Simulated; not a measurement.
# Fe6Ge6Nb, PBE: a self-consistent calculation at fixed positions

Program: an electronic-structure code (development build), plane waves with its own PAW datasets. The cell is disordered. It was generated, and needn't be a real material.

## Input

Lengths are in Å, energies in eV and positions fractional. Keys for the starting density, mixing and convergence are left out.

```yaml
crystal:
  lattice:
    - [5.668954, 0.116016, 1.134223]
    - [-0.696466, 5.553114, -0.505505]
    - [-0.135008, -0.0093, 5.768266]
  atoms:
    - { symbol: Fe, position: [0.907153, 0.85961, 0.682654] }
    - { symbol: Fe, position: [0.492785, 0.715579, 0.253518] }
    - { symbol: Fe, position: [0.223555, 0.012482, 0.911872] }
    - { symbol: Fe, position: [0.786086, 0.513585, 0.399678] }
    - { symbol: Fe, position: [0.48701, 0.302321, 0.678177] }
    - { symbol: Fe, position: [0.167777, 0.524998, 0.548567] }
    - { symbol: Ge, position: [0.373314, 0.116887, 0.316565] }
    - { symbol: Ge, position: [0.969446, 0.156253, 0.39731] }
    - { symbol: Ge, position: [0.098734, 0.790754, 0.247795] }
    - { symbol: Ge, position: [0.754152, 0.039384, 0.078001] }
    - { symbol: Nb, position: [0.827853, 0.469371, 0.929203] }
    - { symbol: Ge, position: [0.497451, 0.713007, 0.835638] }
    - { symbol: Ge, position: [0.215159, 0.419637, 0.084541] }
kpoints:
  mp_grid: { grid: [3, 3, 3], shift: [0.5, 0.5, 0.0] }
magnetization:
  spin_polarized: false
scf:
  occupations: { method: fermi_dirac, width: 0.0395 }
  lower_state_search: "off"
hamiltonian:
  pseudopotentials: { kind: paw }
  xc: pbe
basis:
  ecutwfc: 420
```

## Result

- Free energy: -57196.3801 eV per cell, -4399.7215 eV per atom (its zero depends on the PAW datasets)
- Energy extrapolated to zero smearing: -57196.3350 eV per cell
- Valence electrons: 193
- k-points at the start of the run: 14
- Spin: not polarised

Electrons near each atom are the smooth valence density's integral over a sphere (radii in Å: Fe 1.40, Ge 1.40, Nb 1.40). The spheres may overlap, only waves up to 11 Å⁻¹ are summed, and the values aren't ionic charges.

| Atom | Electrons |
|---|---|
| Fe 1 | 15.96 |
| Fe 2 | 16.10 |
| Fe 3 | 15.89 |
| Fe 4 | 15.99 |
| Fe 5 | 15.83 |
| Fe 6 | 15.87 |
| Ge 7 | 13.42 |
| Ge 8 | 13.59 |
| Ge 9 | 13.80 |
| Ge 10 | 13.33 |
| Nb 11 | 11.43 |
| Ge 12 | 13.36 |
| Ge 13 | 13.52 |

Long-wave Fourier components of the smooth valence density, as its integral over the cell times exp(-iG·r), in electrons:

| h k l | d, Å | Re | Im |
|---|---|---|---|
| 0 0 1 | 5.669 | -2.94 | -12.8 |
| 1 0 0 | 5.663 | 5.17 | -10.8 |
| 0 1 0 | 5.566 | -5.72 | 8.37 |
| 1 0 1 | 4.383 | -15.1 | -9.13 |
| 1 -1 0 | 4.198 | 10.6 | -4.31 |
| 0 1 -1 | 4.117 | 15.2 | 7.71 |
| 0 1 1 | 3.840 | 17.3 | 2.05 |
| 1 1 0 | 3.775 | 1.55 | -1.65 |
| 1 0 -1 | 3.713 | -6.03 | 0.60 |
| 1 -1 1 | 3.696 | 10.8 | 25.4 |
| 1 1 1 | 3.236 | -14.7 | -8.98 |
| 1 -1 -1 | 3.123 | -12.8 | -3.78 |
| 1 1 -1 | 3.055 | 15.5 | -13.6 |
| 0 0 2 | 2.834 | -11.6 | 10.4 |

This state isn't known to be the ground state.
